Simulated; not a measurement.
# In2ZnTe4, PBE: a self-consistent calculation at fixed positions

Program: an electronic-structure code (development build), plane waves with its own PAW datasets. The cell is strained, with displaced atoms. It was generated, and needn't be a real material.

## Input

Lengths are in Å, energies in eV and positions fractional. Keys for the starting density, mixing and convergence are left out.

```yaml
crystal:
  lattice:
    - [0.031197, 5.977131, 0.096324]
    - [6.046497, 0.031197, 0.004638]
    - [3.034211, 2.907872, -5.901519]
  atoms:
    - { symbol: In, position: [0.52941, 0.522342, 0.945067] }
    - { symbol: In, position: [0.765008, 0.276998, 0.512897] }
    - { symbol: Zn, position: [0.038748, 0.019222, 0.945962] }
    - { symbol: Te, position: [0.343752, 0.38269, 0.750405] }
    - { symbol: Te, position: [0.646386, 0.163503, 0.213377] }
    - { symbol: Te, position: [0.892909, 0.886243, 0.722964] }
    - { symbol: Te, position: [0.139666, 0.605465, 0.258764] }
kpoints:
  mp_grid: { grid: [4, 4, 3], shift: [0.5, 0.5, 0.5] }
magnetization:
  spin_polarized: false
scf:
  occupations: { method: fermi_dirac }
  lower_state_search: "off"
hamiltonian:
  pseudopotentials: { kind: paw }
  xc: pbe
basis:
  ecutwfc: 420
```

## Result

- Free energy: -42434.0246 eV per cell, -6062.0035 eV per atom (its zero depends on the PAW datasets)
- Energy extrapolated to zero smearing: -42434.0243 eV per cell
- Valence electrons: 102
- k-points at the start of the run: 24
- Spin: not polarised

Electrons near each atom are the smooth valence density's integral over a sphere (radii in Å: In 1.40, Zn 1.40, Te 1.40). The spheres may overlap, only waves up to 11 Å⁻¹ are summed, and the values aren't ionic charges.

| Atom | Electrons |
|---|---|
| In 1 | 11.84 |
| In 2 | 11.78 |
| Zn 3 | 11.40 |
| Te 4 | 14.37 |
| Te 5 | 14.24 |
| Te 6 | 14.38 |
| Te 7 | 14.27 |

Long-wave Fourier components of the smooth valence density, as its integral over the cell times exp(-iG·r), in electrons:

| h k l | d, Å | Re | Im |
|---|---|---|---|
| 0 0 1 | 5.950 | 9.58 | 8.13 |
| 1 0 0 | 5.410 | 4.17 | 7.52 |
| 0 1 0 | 5.393 | -5.25 | -13.6 |
| 0 1 1 | 5.388 | 0.35 | 9.60 |
| 1 0 1 | 5.271 | -2.93 | -7.22 |
| 1 1 1 | 4.272 | 10.2 | -0.43 |
| 1 -1 0 | 4.228 | 9.54 | 1.30 |
| 1 1 0 | 3.510 | 28.8 | 33.5 |
| 1 -1 -1 | 3.483 | 21.7 | -47.6 |
| 1 1 2 | 3.431 | 27.3 | -39.3 |
| 1 -1 1 | 3.411 | 20.6 | 44.8 |
| 1 0 -1 | 3.355 | -5.20 | -9.34 |
| 0 1 -1 | 3.318 | 3.71 | 1.45 |
| 0 1 2 | 3.314 | -0.90 | -10.9 |

This state isn't known to be the ground state.
